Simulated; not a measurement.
# Ni4F8, BLYP: a self-consistent calculation at fixed positions

Program: an electronic-structure code (development build), plane waves with its own PAW datasets. The cell is disordered. It was generated, and needn't be a real material.

## Input

Lengths are in Å, energies in eV and positions fractional. Keys for the starting density, mixing and convergence are left out.

```yaml
crystal:
  lattice:
    - [5.330665, 0.910579, 0.763787]
    - [-0.094843, 6.316889, 0.268922]
    - [1.105557, 0.437873, 4.711363]
  atoms:
    - { symbol: Ni, position: [0.069778, 0.806315, 0.703922] }
    - { symbol: Ni, position: [0.766248, 0.164672, 0.071774] }
    - { symbol: Ni, position: [0.373845, 0.400844, 0.824076] }
    - { symbol: Ni, position: [0.124236, 0.25281, 0.452074] }
    - { symbol: F, position: [0.442814, 0.705962, 0.037889] }
    - { symbol: F, position: [0.742053, 0.459015, 0.360676] }
    - { symbol: F, position: [0.777835, 0.529561, 0.8039] }
    - { symbol: F, position: [0.370302, 0.012918, 0.05469] }
    - { symbol: F, position: [0.981503, 0.663367, 0.31206] }
    - { symbol: F, position: [0.69248, 0.787854, 0.185666] }
    - { symbol: F, position: [0.517636, 0.040836, 0.582556] }
    - { symbol: F, position: [0.572599, 0.732164, 0.610469] }
kpoints:
  mp_grid: { grid: [4, 3, 4], shift: [0.5, 0.5, 0.0] }
magnetization:
  spin_polarized: false
scf:
  occupations: { method: fermi_dirac, width: 0.1471 }
  lower_state_search: "off"
hamiltonian:
  pseudopotentials: { kind: paw }
  xc: blyp
basis:
  ecutwfc: 420
```

## Result

- Free energy: -29854.0655 eV per cell, -2487.8388 eV per atom (its zero depends on the PAW datasets)
- Energy extrapolated to zero smearing: -29853.0958 eV per cell
- Valence electrons: 128
- k-points at the start of the run: 24
- Spin: not polarised

Electrons near each atom are the smooth valence density's integral over a sphere (radii in Å: Ni 1.38, F 0.96). The spheres may overlap, only waves up to 11 Å⁻¹ are summed, and the values aren't ionic charges.

| Atom | Electrons |
|---|---|
| Ni 1 | 16.65 |
| Ni 2 | 16.73 |
| Ni 3 | 16.75 |
| Ni 4 | 16.77 |
| F 5 | 6.48 |
| F 6 | 6.55 |
| F 7 | 6.56 |
| F 8 | 6.53 |
| F 9 | 6.52 |
| F 10 | 6.49 |
| F 11 | 6.54 |
| F 12 | 6.49 |

Long-wave Fourier components of the smooth valence density, as its integral over the cell times exp(-iG·r), in electrons:

| h k l | d, Å | Re | Im |
|---|---|---|---|
| 0 1 0 | 6.226 | -3.85 | -2.63 |
| 1 0 0 | 5.032 | -1.42 | 2.59 |
| 0 0 1 | 4.496 | 1.56 | 10.4 |
| 1 0 1 | 4.183 | -0.18 | 5.53 |
| 1 1 0 | 4.165 | -2.83 | 1.34 |
| 0 1 1 | 3.783 | -6.21 | -9.21 |
| 1 1 1 | 3.782 | 4.32 | 24.1 |
| 1 -1 0 | 3.703 | 5.81 | -1.38 |
| 0 1 -1 | 3.521 | 12.2 | 5.98 |
| 1 -1 1 | 3.228 | 3.72 | 18.5 |
| 0 2 0 | 3.113 | -23.3 | 0.92 |
| 1 0 -1 | 2.877 | -35.0 | 15.9 |
| 1 2 0 | 2.802 | -0.55 | 4.07 |
| 1 2 1 | 2.729 | 12.2 | -19.5 |

This state isn't known to be the ground state.
